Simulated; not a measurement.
# Co2CrGa, PBE: a self-consistent calculation at fixed positions

Program: an electronic-structure code (development build), plane waves with its own PAW datasets. The cell matches entry 1524165 of the Crystallography Open Database, at 1.036 times its volume per atom.

## Input

Lengths are in Å, energies in eV and positions fractional. Keys for the starting density, mixing and convergence are left out.

```yaml
crystal:
  lattice:
    - [0.0, 2.937266, 2.937266]
    - [2.937266, 0.0, 2.937266]
    - [2.937266, 2.937266, 0.0]
  atoms:
    - { symbol: Co, position: [0.25, 0.25, 0.25] }
    - { symbol: Co, position: [0.75, 0.75, 0.75] }
    - { symbol: Cr, position: [0.0, 0.0, 0.0] }
    - { symbol: Ga, position: [0.5, 0.5, 0.5] }
kpoints:
  mp_grid: { grid: [5, 5, 5], shift: [0.0, 0.0, 0.0] }
magnetization:
  spin_polarized: false
scf:
  occupations: { method: fermi_dirac }
  lower_state_search: "off"
hamiltonian:
  pseudopotentials: { kind: paw }
  xc: pbe
basis:
  ecutwfc: 420
```

## Result

- Free energy: -17412.8455 eV per cell, -4353.2114 eV per atom (its zero depends on the PAW datasets)
- Energy extrapolated to zero smearing: -17412.6804 eV per cell
- Valence electrons: 61
- k-points at the start of the run: 10
- Spin: not polarised

Electrons near each atom are the smooth valence density's integral over a sphere (radii in Å: Co 1.39, Cr 1.40, Ga 1.40). The spheres may overlap, only waves up to 11 Å⁻¹ are summed, and the values aren't ionic charges.

| Atom | Electrons |
|---|---|
| Co 1 | 16.93 |
| Co 2 | 16.93 |
| Cr 3 | 13.63 |
| Ga 4 | 12.51 |

Long-wave Fourier components of the smooth valence density, as its integral over the cell times exp(-iG·r), in electrons:

| h k l | d, Å | Re | Im |
|---|---|---|---|
| 0 0 1 | 3.392 | 0.42 | 0.00 |
| 0 1 0 | 3.392 | 0.42 | 0.00 |
| 1 0 0 | 3.392 | 0.42 | 0.00 |
| 1 1 1 | 3.392 | 0.42 | 0.00 |
| 0 1 1 | 2.937 | -6.76 | 0.00 |
| 1 0 1 | 2.937 | -6.76 | 0.00 |
| 1 1 0 | 2.937 | -6.76 | 0.00 |
| 1 2 1 | 2.077 | 33.6 | 0.00 |
| 2 1 1 | 2.077 | 33.6 | 0.00 |
| 0 1 -1 | 2.077 | 33.6 | 0.00 |
| 1 0 -1 | 2.077 | 33.6 | 0.00 |
| 1 1 2 | 2.077 | 33.6 | 0.00 |
| 1 -1 0 | 2.077 | 33.6 | 0.00 |
| 0 1 2 | 1.771 | -0.60 | 0.00 |

This state isn't known to be the ground state.
